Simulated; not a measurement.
# Zn2Fe4O8, PBE: a self-consistent calculation at fixed positions

Program: an electronic-structure code (development build), plane waves with its own PAW datasets. The cell is strained, with displaced atoms. It was generated, and needn't be a real material.

## Input

Lengths are in Å, energies in eV and positions fractional. Keys for the starting density, mixing and convergence are left out.

```yaml
crystal:
  lattice:
    - [-0.008034, 4.142984, 4.289252]
    - [4.130853, 0.046811, 4.234407]
    - [4.199169, 4.156454, -0.021504]
  atoms:
    - { symbol: Zn, position: [0.012969, 0.994887, 0.991128] }
    - { symbol: Zn, position: [0.259439, 0.242859, 0.252378] }
    - { symbol: Fe, position: [0.6364, 0.607423, 0.634476] }
    - { symbol: Fe, position: [0.128511, 0.64232, 0.610698] }
    - { symbol: Fe, position: [0.609635, 0.61836, 0.129033] }
    - { symbol: Fe, position: [0.619761, 0.132458, 0.626765] }
    - { symbol: O, position: [0.380024, 0.372246, 0.380891] }
    - { symbol: O, position: [0.380524, 0.858121, 0.889635] }
    - { symbol: O, position: [0.384731, 0.380818, 0.86025] }
    - { symbol: O, position: [0.870359, 0.380899, 0.872386] }
    - { symbol: O, position: [0.856344, 0.367328, 0.378146] }
    - { symbol: O, position: [0.881012, 0.866083, 0.868637] }
    - { symbol: O, position: [0.391047, 0.856033, 0.375742] }
    - { symbol: O, position: [0.878473, 0.857103, 0.394732] }
kpoints:
  mp_grid: { grid: [4, 4, 4], shift: [0.5, 0.0, 0.0] }
magnetization:
  spin_polarized: false
scf:
  occupations: { method: fermi_dirac }
  lower_state_search: "off"
hamiltonian:
  pseudopotentials: { kind: paw }
  xc: pbe
basis:
  ecutwfc: 420
```

## Result

- Free energy: -29094.0626 eV per cell, -2078.1473 eV per atom (its zero depends on the PAW datasets)
- Energy extrapolated to zero smearing: -29093.7099 eV per cell
- Valence electrons: 136
- k-points at the start of the run: 32
- Spin: not polarised

Electrons near each atom are the smooth valence density's integral over a sphere (radii in Å: Zn 1.40, Fe 1.40, O 0.95). The spheres may overlap, only waves up to 11 Å⁻¹ are summed, and the values aren't ionic charges.

| Atom | Electrons |
|---|---|
| Zn 1 | 12.52 |
| Zn 2 | 12.28 |
| Fe 3 | 15.90 |
| Fe 4 | 15.94 |
| Fe 5 | 15.98 |
| Fe 6 | 15.87 |
| O 7 | 5.66 |
| O 8 | 5.68 |
| O 9 | 5.64 |
| O 10 | 5.65 |
| O 11 | 5.62 |
| O 12 | 5.62 |
| O 13 | 5.65 |
| O 14 | 5.63 |

Long-wave Fourier components of the smooth valence density, as the integral over the cell of the density times exp(-iG·r), in electrons:

| h k l | d, Å | Re | Im |
|---|---|---|---|
| 0 0 1 | 4.875 | -10.7 | 10.3 |
| 1 0 0 | 4.853 | -11.8 | 8.81 |
| 1 1 1 | 4.843 | -9.38 | -11.0 |
| 0 1 0 | 4.771 | -11.1 | 10.0 |
| 1 1 0 | 4.272 | 5.54 | -0.28 |
| 0 1 1 | 4.168 | 1.03 | 0.57 |
| 1 0 1 | 4.126 | -3.29 | 0.59 |
| 1 0 -1 | 3.011 | 16.9 | -2.61 |
| 2 1 1 | 2.980 | 16.6 | 1.44 |
| 1 2 1 | 2.957 | 16.3 | 0.88 |
| 0 1 -1 | 2.956 | 16.3 | 0.34 |
| 1 1 2 | 2.954 | 16.7 | 0.68 |
| 1 -1 0 | 2.911 | 16.3 | -5.41 |
| 2 1 0 | 2.577 | 22.4 | 21.6 |

This state isn't known to be the ground state. Spin polarisation was switched off, and a magnetic state may lie much lower.
